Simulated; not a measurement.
# IrCd2Na3O6, PBE: a self-consistent calculation at fixed positions

Program: an electronic-structure code (development build), plane waves with its own PAW datasets. The cell is a slab in vacuum. It was generated, and needn't be a real material.

## Input

Lengths are in Å, energies in eV and positions fractional. Keys for the starting density, mixing and convergence are left out.

```yaml
crystal:
  lattice:
    - [5.663079, 0.0, 0.0]
    - [-3.100349, 4.870275, 0.0]
    - [0.0, 0.0, 18.589717]
  atoms:
    - { symbol: Ir, position: [0.178937, 0.12147, 0.53563314] }
    - { symbol: Cd, position: [0.840757, 0.450561, 0.53079884] }
    - { symbol: Cd, position: [0.559625, 0.823073, 0.5462727] }
    - { symbol: Na, position: [0.531007, 0.545452, 0.40385058] }
    - { symbol: Na, position: [0.837472, 0.181464, 0.39432592] }
    - { symbol: Na, position: [0.191232, 0.843294, 0.40038707] }
    - { symbol: O, position: [0.884138, 0.12072, 0.59735571] }
    - { symbol: O, position: [0.182447, 0.424161, 0.48222208] }
    - { symbol: O, position: [0.517773, 0.175571, 0.47984758] }
    - { symbol: O, position: [0.199942, 0.83602, 0.60567408] }
    - { symbol: O, position: [0.923331, 0.87779, 0.47207295] }
    - { symbol: O, position: [0.468539, 0.374951, 0.59886053] }
kpoints:
  mp_grid: { grid: [4, 4, 1], shift: [0.0, 0.5, 0.0] }
magnetization:
  spin_polarized: false
scf:
  occupations: { method: fermi_dirac }
hamiltonian:
  pseudopotentials: { kind: paw }
  xc: pbe
basis:
  ecutwfc: 420
efield:
  axis: 3
  dipole_correction: true
```

## Result

- Free energy: -36299.3818 eV per cell, -3024.9485 eV per atom (its zero depends on the PAW datasets)
- Energy extrapolated to zero smearing: -36299.2337 eV per cell
- Valence electrons: 120
- k-points at the start of the run: 8
- Spin: not polarised

Electrons near each atom are the smooth valence density's integral over a sphere (radii in Å: Ir 1.40, Cd 1.40, Na 1.40, O 0.95). The spheres may overlap, only waves up to 11 Å⁻¹ are summed, and the values aren't ionic charges.

| Atom | Electrons |
|---|---|
| Ir 1 | 16.66 |
| Cd 2 | 19.06 |
| Cd 3 | 18.89 |
| Na 4 | 8.40 |
| Na 5 | 8.36 |
| Na 6 | 8.46 |
| O 7 | 5.60 |
| O 8 | 5.66 |
| O 9 | 5.74 |
| O 10 | 5.41 |
| O 11 | 5.79 |
| O 12 | 5.54 |

Long-wave Fourier components of the smooth valence density, as its integral over the cell times exp(-iG·r), in electrons:

| h k l | d, Å | Re | Im |
|---|---|---|---|
| 0 0 1 | 18.590 | -108 | 5.74 |
| 0 0 2 | 9.295 | 77.6 | -12.1 |
| 0 0 3 | 6.197 | -40.4 | 18.6 |
| 1 -1 0 | 5.012 | 0.98 | -0.22 |
| 0 1 0 | 4.870 | 5.60 | -4.24 |
| 1 -1 1 | 4.839 | -1.18 | 1.28 |
| 1 -1 -1 | 4.839 | -1.00 | -0.48 |
| 1 0 0 | 4.777 | 0.52 | 4.64 |
| 0 1 1 | 4.711 | -3.79 | 6.37 |
| 0 1 -1 | 4.711 | -5.09 | 1.99 |
| 0 0 4 | 4.647 | 8.84 | -24.1 |
| 1 0 1 | 4.627 | -0.10 | -6.09 |
| 1 0 -1 | 4.627 | -1.17 | -3.41 |
| 1 -1 2 | 4.411 | 2.15 | -1.88 |

This state isn't known to be the ground state.
